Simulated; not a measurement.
# SiF4, RPBE: a self-consistent calculation at fixed positions

Program: an electronic-structure code (development build), plane waves with its own PAW datasets. The cell is strained, with displaced atoms. It was generated, and needn't be a real material.

## Input

Lengths are in Å, energies in eV and positions fractional. Keys for the starting density, mixing and convergence are left out.

```yaml
crystal:
  lattice:
    - [-2.63105, 2.629708, 2.64174]
    - [2.630382, -2.622254, 2.633618]
    - [2.638093, 2.629296, -2.634286]
  atoms:
    - { symbol: Si, position: [0.027344, 0.03818, 0.042408] }
    - { symbol: F, position: [0.346322, 0.377594, 0.351732] }
    - { symbol: F, position: [0.693413, 0.023216, 0.002928] }
    - { symbol: F, position: [0.975345, 0.043397, 0.639027] }
    - { symbol: F, position: [0.956029, 0.650018, 0.932402] }
kpoints:
  mp_grid: { grid: [5, 5, 5], shift: [0.0, 0.5, 0.5] }
magnetization:
  spin_polarized: false
scf:
  occupations: { method: fermi_dirac, width: 0.059 }
  lower_state_search: "off"
hamiltonian:
  pseudopotentials: { kind: paw }
  xc: rpbe
basis:
  ecutwfc: 420
```

## Result

- Free energy: -3883.8685 eV per cell, -776.7737 eV per atom (its zero depends on the PAW datasets)
- Energy extrapolated to zero smearing: -3883.8685 eV per cell
- Valence electrons: 32
- k-points at the start of the run: 63
- Spin: not polarised

Electrons near each atom are the smooth valence density's integral over a sphere (radii in Å: Si 1.40, F 0.96). The spheres may overlap, only waves up to 11 Å⁻¹ are summed, and the values aren't ionic charges.

| Atom | Electrons |
|---|---|
| Si 1 | 9.24 |
| F 2 | 6.87 |
| F 3 | 6.92 |
| F 4 | 6.73 |
| F 5 | 6.83 |

Long-wave Fourier components of the smooth valence density, as its integral over the cell times exp(-iG·r), in electrons:

| h k l | d, Å | Re | Im |
|---|---|---|---|
| 1 0 0 | 3.730 | 7.62 | 3.09 |
| 1 0 -1 | 3.728 | 7.96 | -0.14 |
| 0 1 0 | 3.727 | 5.23 | -2.12 |
| 0 0 1 | 3.727 | 5.35 | 1.87 |
| 0 1 -1 | 3.719 | 7.02 | 0.73 |
| 1 -1 0 | 3.717 | 7.78 | 3.44 |
| 1 1 -1 | 2.638 | -10.0 | 2.25 |
| 1 -1 -1 | 2.634 | -10.6 | -0.49 |
| 1 -1 1 | 2.630 | -8.07 | -2.96 |
| 1 1 0 | 2.155 | -0.57 | 10.8 |
| 0 1 1 | 2.153 | -1.66 | 9.67 |
| 2 0 -1 | 2.153 | -2.70 | -9.97 |
| 1 0 1 | 2.153 | -2.53 | 13.8 |
| 1 0 -2 | 2.152 | -1.87 | 9.33 |

This state isn't known to be the ground state.
